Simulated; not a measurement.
# Cu3Al2As4, a composed functional: a self-consistent calculation at fixed positions

Program: an electronic-structure code (development build), plane waves with its own PAW datasets. The cell is a known structure type with other elements put in, then strained and with its atoms displaced. It was generated, and needn't be a real material.

## Input

Lengths are in Å, energies in eV and positions fractional. Keys for the starting density, mixing and convergence are left out.

```yaml
crystal:
  lattice:
    - [-0.017389, 3.83295, 0.061943]
    - [7.33527, -1.948721, 0.109942]
    - [2.266244, -0.101304, -5.767499]
  atoms:
    - { symbol: Cu, position: [0.133002, 0.282847, 0.425317] }
    - { symbol: Cu, position: [0.85141, 0.719703, 0.577144] }
    - { symbol: Cu, position: [0.00277, 0.00136, 0.003035] }
    - { symbol: Al, position: [0.336328, 0.659057, 0.973303] }
    - { symbol: Al, position: [0.66042, 0.333766, 0.031468] }
    - { symbol: As, position: [0.211314, 0.41491, 0.79854] }
    - { symbol: As, position: [0.793823, 0.579083, 0.209152] }
    - { symbol: As, position: [0.485056, 0.988173, 0.668606] }
    - { symbol: As, position: [0.513146, 0.015925, 0.318457] }
kpoints:
  mp_grid: { grid: [5, 3, 3], shift: [0.0, 0.0, 0.0] }
magnetization:
  spin_polarized: false
scf:
  occupations: { method: tetrahedron }
  lower_state_search: "off"
hamiltonian:
  pseudopotentials: { kind: paw }
  xc:
    exchange: { pbe: { weight: 1.0, kappa: 0.574, mu: 0.1245 } }
    correlation: pbe
basis:
  ecutwfc: 420
```

## Result

- Free energy: -40010.9390 eV per cell, -4445.6599 eV per atom (its zero depends on the PAW datasets)
- Valence electrons: 123
- k-points at the start of the run: 23
- Spin: not polarised

Electrons near each atom are the smooth valence density's integral over a sphere (radii in Å: Cu 1.40, Al 1.40, As 1.40). The spheres may overlap, only waves up to 11 Å⁻¹ are summed, and the values aren't ionic charges.

| Atom | Electrons |
|---|---|
| Cu 1 | 18.13 |
| Cu 2 | 18.11 |
| Cu 3 | 18.16 |
| Al 4 | 2.47 |
| Al 5 | 2.54 |
| As 6 | 14.29 |
| As 7 | 14.26 |
| As 8 | 14.24 |
| As 9 | 14.33 |

Long-wave Fourier components of the smooth valence density, as its integral over the cell times exp(-iG·r), in electrons:

| h k l | d, Å | Re | Im |
|---|---|---|---|
| 0 1 0 | 6.871 | 11.9 | -0.96 |
| 0 0 1 | 5.808 | -14.5 | -0.82 |
| 0 1 1 | 5.471 | -2.31 | -0.78 |
| 0 1 -1 | 3.828 | 10.0 | -0.11 |
| 1 0 0 | 3.693 | 18.0 | 0.48 |
| 1 -1 0 | 3.688 | 18.0 | 0.38 |
| 0 2 1 | 3.546 | 17.5 | -1.72 |
| 0 2 0 | 3.435 | 18.9 | 0.03 |
| 1 -1 -1 | 3.304 | 18.1 | -2.11 |
| 1 0 1 | 3.209 | 19.2 | -2.01 |
| 0 1 2 | 3.087 | 43.8 | -2.50 |
| 1 0 -1 | 3.032 | -1.97 | -0.75 |
| 1 -1 1 | 2.952 | -0.09 | 0.87 |
| 1 1 0 | 2.943 | -43.5 | -1.27 |

This state isn't known to be the ground state.
